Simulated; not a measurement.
# Er2Cl2Se4H4, r2SCAN: a self-consistent calculation at fixed positions

Program: an electronic-structure code (development build), plane waves with its own PAW datasets. The cell is a known structure type with other elements put in, at an estimated volume. It was generated, and needn't be a real material.

## Input

Lengths are in Å, energies in eV and positions fractional. Keys for the starting density, mixing and convergence are left out.

```yaml
crystal:
  lattice:
    - [7.164465, 0.0, 0.0]
    - [0.0, 4.143769, 0.0]
    - [-2.130691, 0.0, 7.297282]
  atoms:
    - { symbol: Er, position: [0.28392, 0.25, 0.11139] }
    - { symbol: Er, position: [0.71608, 0.75, 0.88861] }
    - { symbol: Cl, position: [0.2312, 0.75, 0.4264] }
    - { symbol: Cl, position: [0.7688, 0.25, 0.5736] }
    - { symbol: Se, position: [0.1063, 0.75, 0.9087] }
    - { symbol: Se, position: [0.8937, 0.25, 0.0913] }
    - { symbol: H, position: [0.1304, 0.75, 0.7686] }
    - { symbol: H, position: [0.8696, 0.25, 0.2314] }
    - { symbol: Se, position: [0.5479, 0.75, 0.1612] }
    - { symbol: Se, position: [0.4521, 0.25, 0.8388] }
    - { symbol: H, position: [0.6557, 0.75, 0.301] }
    - { symbol: H, position: [0.3443, 0.25, 0.699] }
kpoints:
  mp_grid: { grid: [3, 4, 3], shift: [0.5, 0.0, 0.0] }
magnetization:
  spin_polarized: false
scf:
  occupations: { method: fermi_dirac }
hamiltonian:
  pseudopotentials: { kind: paw }
  xc: r2scan
basis:
  ecutwfc: 500
```

## Result

- Free energy: -48336.9422 eV per cell, -4028.0785 eV per atom (its zero depends on the PAW datasets)
- Energy extrapolated to zero smearing: -48336.5712 eV per cell
- Valence electrons: 126
- k-points at the start of the run: 19 (the crystal's symmetry wasn't imposed)
- Spin: not polarised

Electrons near each atom are the smooth valence density's integral over a sphere (radii in Å: Er 1.40, Cl 1.28, Se 1.40, H 0.66). The spheres may overlap, only waves up to 11 Å⁻¹ are summed, and the values aren't ionic charges.

| Atom | Electrons |
|---|---|
| Er 1 | 20.08 |
| Er 2 | 20.08 |
| Cl 3 | 6.16 |
| Cl 4 | 6.16 |
| Se 5 | 15.79 |
| Se 6 | 15.79 |
| H 7 | 1.19 |
| H 8 | 1.19 |
| Se 9 | 15.78 |
| Se 10 | 15.78 |
| H 11 | 1.19 |
| H 12 | 1.19 |

Long-wave Fourier components of the smooth valence density, as its integral over the cell times exp(-iG·r), in electrons:

| h k l | d, Å | Re | Im |
|---|---|---|---|
| 0 0 1 | 7.297 | 59.5 | 0.00 |
| 1 0 0 | 6.877 | -11.7 | 0.00 |
| 1 0 -1 | 5.897 | 7.35 | 0.00 |
| 1 0 1 | 4.424 | -11.3 | 0.00 |
| 1 0 -2 | 3.678 | 21.5 | 0.00 |
| 0 0 2 | 3.649 | 8.15 | 0.00 |
| 0 1 1 | 3.603 | -9.25 | 0.00 |
| 0 1 -1 | 3.603 | 9.25 | 0.00 |
| 1 1 0 | 3.549 | -14.9 | -0.01 |
| 1 -1 0 | 3.549 | 14.9 | -0.01 |
| 2 0 -1 | 3.513 | -8.22 | 0.00 |
| 2 0 0 | 3.439 | -12.2 | 0.00 |
| 1 1 -1 | 3.390 | 4.42 | -0.01 |
| 1 -1 -1 | 3.390 | -4.42 | -0.01 |

This state isn't known to be the ground state.
